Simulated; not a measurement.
# V4Fe2O8, PBE +U: a self-consistent calculation at fixed positions

Program: an electronic-structure code (development build), plane waves with its own PAW datasets. The cell is a crystal's, with a point defect. It was generated, and needn't be a real material. It carries a charge of +2 e.

## Input

Lengths are in Å, energies in eV and positions fractional. Keys for the starting density, mixing and convergence are left out.

```yaml
crystal:
  lattice:
    - [0.076553, 3.990631, 4.027781]
    - [4.262018, 0.012613, 4.091721]
    - [4.25898, 4.051534, 0.01565]
  atoms:
    - { symbol: V, position: [0.001285, 0.009009, 0.010185] }
    - { symbol: Fe, position: [0.244521, 0.256153, 0.245146] }
    - { symbol: V, position: [0.628414, 0.626485, 0.612806] }
    - { symbol: Fe, position: [0.150789, 0.592175, 0.632573] }
    - { symbol: V, position: [0.642185, 0.612944, 0.135928] }
    - { symbol: V, position: [0.622098, 0.122745, 0.639918] }
    - { symbol: O, position: [0.376693, 0.415044, 0.374918] }
    - { symbol: O, position: [0.42587, 0.87763, 0.837256] }
    - { symbol: O, position: [0.392175, 0.410841, 0.839538] }
    - { symbol: O, position: [0.861894, 0.417574, 0.868097] }
    - { symbol: O, position: [0.825021, 0.418195, 0.394873] }
    - { symbol: O, position: [0.892804, 0.847956, 0.843589] }
    - { symbol: O, position: [0.395061, 0.84689, 0.358329] }
    - { symbol: O, position: [0.857822, 0.860995, 0.430111] }
  symmetry: { detect: false, time_reversal: true }
kpoints:
  mp_grid: { grid: [4, 4, 4], shift: [0.5, 0.0, 0.0] }
magnetization:
  spin_polarized: true
scf:
  occupations: { method: fermi_dirac, width: 0.0105 }
  lower_state_search: "off"
hamiltonian:
  pseudopotentials: { kind: paw }
  xc: pbe
  hubbard:
    projectors: all-electron-ortho-atomic
    sites:
      - { species: Fe, l: d, u_eff: 6.13 }
      - { species: V, l: d, u_eff: 5.44 }
total_charge: 2
basis:
  ecutwfc: 420
```

## Result

- Free energy: -25162.3502 eV per cell, -1797.3107 eV per atom (its zero depends on the PAW datasets)
- Energy extrapolated to zero smearing: -25162.3502 eV per cell
- Valence electrons: 130
- k-points at the start of the run: 32
- Spin: collinear
- Total spin moment of the cell: about 6.0 μB

Electrons near each atom are the smooth valence density's integral over a sphere (radii in Å: V 1.40, Fe 1.40, O 0.95). The spheres may overlap, only waves up to 11 Å⁻¹ are summed, and the values aren't ionic charges. The spin moments are the program's own, from other spheres that don't overlap.

| Atom | Electrons | Spin moment, μB |
|---|---|---|
| V 1 | 12.12 | 1.57 |
| Fe 2 | 15.67 | 3.27 |
| V 3 | 13.50 | 0.83 |
| Fe 4 | 16.65 | -3.78 |
| V 5 | 13.46 | 1.38 |
| V 6 | 13.11 | 1.40 |
| O 7 | 5.85 | -0.09 |
| O 8 | 5.85 | -0.04 |
| O 9 | 5.89 | -0.10 |
| O 10 | 5.85 | -0.10 |
| O 11 | 5.94 | 0.01 |
| O 12 | 5.80 | -0.09 |
| O 13 | 5.81 | -0.07 |
| O 14 | 5.82 | -0.09 |

Long-wave Fourier components of the smooth valence density, as the integral over the cell of the density times exp(-iG·r), in electrons:

| h k l | d, Å | Re | Im |
|---|---|---|---|
| 1 1 1 | 4.764 | -12.0 | -6.44 |
| 0 1 0 | 4.747 | -14.2 | 6.02 |
| 0 0 1 | 4.744 | -10.0 | 6.67 |
| 1 0 0 | 4.650 | -6.16 | 1.83 |
| 0 1 1 | 4.221 | -0.67 | -4.30 |
| 1 1 0 | 4.051 | -5.16 | 2.37 |
| 1 0 1 | 4.014 | -0.03 | 1.57 |
| 1 2 1 | 2.952 | 23.0 | -2.70 |
| 1 1 2 | 2.935 | 22.9 | -1.09 |
| 1 0 -1 | 2.895 | 17.5 | -0.11 |
| 1 -1 0 | 2.883 | 17.6 | 2.63 |
| 0 1 -1 | 2.869 | 22.2 | -2.56 |
| 2 1 1 | 2.834 | 16.5 | -0.74 |
| 1 2 2 | 2.547 | 12.6 | -19.9 |

This state isn't known to be the ground state.
